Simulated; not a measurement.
# Nd2Fe2Si4, a composed functional: a self-consistent calculation at fixed positions

Program: an electronic-structure code (development build), plane waves with its own PAW datasets. The cell matches entry 1008444 of the Crystallography Open Database, at 0.968 times its volume per atom.

## Input

Lengths are in Å, energies in eV and positions fractional. Keys for the starting density, mixing and convergence are left out.

```yaml
crystal:
  lattice:
    - [2.01407021, 8.35700645, 0.0]
    - [2.01407021, -8.35700645, 0.0]
    - [0.0, 0.0, -3.95295902]
  atoms:
    - { symbol: Nd, position: [0.1043, 0.8957, 0.75] }
    - { symbol: Nd, position: [0.8957, 0.1043, 0.25] }
    - { symbol: Fe, position: [0.7502, 0.2498, 0.75] }
    - { symbol: Fe, position: [0.2498, 0.7502, 0.25] }
    - { symbol: Si, position: [0.464, 0.536, 0.75] }
    - { symbol: Si, position: [0.536, 0.464, 0.25] }
    - { symbol: Si, position: [0.319, 0.681, 0.75] }
    - { symbol: Si, position: [0.681, 0.319, 0.25] }
kpoints:
  mp_grid: { grid: [5, 5, 5], shift: [0.0, 0.0, 0.0] }
magnetization:
  spin_polarized: false
scf:
  occupations: { method: fermi_dirac, width: 0.0159 }
  lower_state_search: standard
hamiltonian:
  pseudopotentials: { kind: paw }
  xc: { exchange: r2scan, correlation: pbe }
basis:
  ecutwfc: 500
```

## Result

- Free energy: -26214.0285 eV per cell, -3276.7536 eV per atom (its zero depends on the PAW datasets)
- Energy extrapolated to zero smearing: -26214.0218 eV per cell
- Valence electrons: 76
- k-points at the start of the run: 27
- Spin: not polarised

Electrons near each atom are the smooth valence density's integral over a sphere (radii in Å: Nd 1.40, Fe 1.40, Si 1.40). The spheres may overlap, only waves up to 11 Å⁻¹ are summed, and the values aren't ionic charges.

| Atom | Electrons |
|---|---|
| Nd 1 | 11.59 |
| Nd 2 | 11.59 |
| Fe 3 | 16.12 |
| Fe 4 | 16.12 |
| Si 5 | 3.72 |
| Si 6 | 3.72 |
| Si 7 | 3.91 |
| Si 8 | 3.91 |

Long-wave Fourier components of the smooth valence density, as its integral over the cell times exp(-iG·r), in electrons:

| h k l | d, Å | Re | Im |
|---|---|---|---|
| 1 -1 0 | 8.357 | -22.4 | 0.00 |
| 2 -2 0 | 4.178 | 12.9 | 0.00 |
| 0 1 0 | 3.916 | 8.44 | 0.00 |
| 1 0 0 | 3.916 | 8.44 | 0.00 |
| 1 -1 1 | 3.573 | 11.3 | 0.00 |
| 1 -1 -1 | 3.573 | -11.3 | 0.00 |
| 1 -2 0 | 3.264 | -5.11 | 0.00 |
| 2 -1 0 | 3.264 | -5.11 | 0.00 |
| 2 -2 1 | 2.872 | 6.51 | 0.00 |
| 2 -2 -1 | 2.872 | -6.51 | 0.00 |
| 3 -3 0 | 2.786 | -28.2 | 0.00 |
| 0 1 1 | 2.782 | 12.9 | 0.00 |
| 0 1 -1 | 2.782 | -12.9 | 0.00 |
| 1 0 1 | 2.782 | -12.9 | 0.00 |

This state isn't known to be the ground state.
